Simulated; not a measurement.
# Ni2Sb4, a composed functional: a self-consistent calculation at fixed positions

Program: an electronic-structure code (development build), plane waves with its own PAW datasets. The cell is a known structure type with other elements put in, at an estimated volume. It was generated, and needn't be a real material.

## Input

Lengths are in Å, energies in eV and positions fractional. Keys for the starting density, mixing and convergence are left out.

```yaml
crystal:
  lattice:
    - [5.644226, 0.0, 0.0]
    - [0.0, 6.372317, 0.0]
    - [0.0, 0.0, 3.06923]
  atoms:
    - { symbol: Ni, position: [0.0, 0.0, 0.0] }
    - { symbol: Ni, position: [0.5, 0.5, 0.5] }
    - { symbol: Sb, position: [0.176, 0.3625, 0.0] }
    - { symbol: Sb, position: [0.824, 0.6375, 0.0] }
    - { symbol: Sb, position: [0.676, 0.1375, 0.5] }
    - { symbol: Sb, position: [0.324, 0.8625, 0.5] }
kpoints:
  mp_grid: { grid: [3, 3, 6], shift: [0.0, 0.0, 0.5] }
magnetization:
  spin_polarized: false
scf:
  occupations: { method: fermi_dirac }
  lower_state_search: "off"
hamiltonian:
  pseudopotentials: { kind: paw }
  xc:
    exchange: { pbe: { weight: 1.0, kappa: 0.593, mu: 0.2513 } }
    correlation: lda
basis:
  ecutwfc: 420
```

## Result

- Free energy: -38004.1522 eV per cell, -6334.0254 eV per atom (its zero depends on the PAW datasets)
- Energy extrapolated to zero smearing: -38004.0866 eV per cell
- Valence electrons: 96
- k-points at the start of the run: 12
- Spin: not polarised

Electrons near each atom are the smooth valence density's integral over a sphere (radii in Å: Ni 1.38, Sb 1.40). The spheres may overlap, only waves up to 11 Å⁻¹ are summed, and the values aren't ionic charges.

| Atom | Electrons |
|---|---|
| Ni 1 | 18.03 |
| Ni 2 | 18.03 |
| Sb 3 | 13.41 |
| Sb 4 | 13.41 |
| Sb 5 | 13.41 |
| Sb 6 | 13.41 |

Long-wave Fourier components of the smooth valence density, as its integral over the cell times exp(-iG·r), in electrons:

| h k l | d, Å | Re | Im |
|---|---|---|---|
| 1 1 0 | 4.225 | 18.1 | 0.00 |
| 1 -1 0 | 4.225 | 18.1 | 0.00 |
| 0 2 0 | 3.186 | 22.3 | 0.00 |
| 2 0 0 | 2.822 | 6.32 | 0.00 |
| 1 2 0 | 2.775 | 29.4 | 0.00 |
| 1 -2 0 | 2.775 | -29.4 | 0.00 |
| 0 1 1 | 2.765 | 4.67 | 0.00 |
| 0 1 -1 | 2.765 | 4.67 | 0.00 |
| 1 0 1 | 2.696 | 40.5 | 0.00 |
| 1 0 -1 | 2.696 | 40.5 | 0.00 |
| 2 1 0 | 2.580 | -19.0 | 0.00 |
| 2 -1 0 | 2.580 | 19.0 | 0.00 |
| 1 1 1 | 2.483 | -20.4 | 0.00 |
| 1 1 -1 | 2.483 | -20.4 | 0.00 |

This state isn't known to be the ground state.
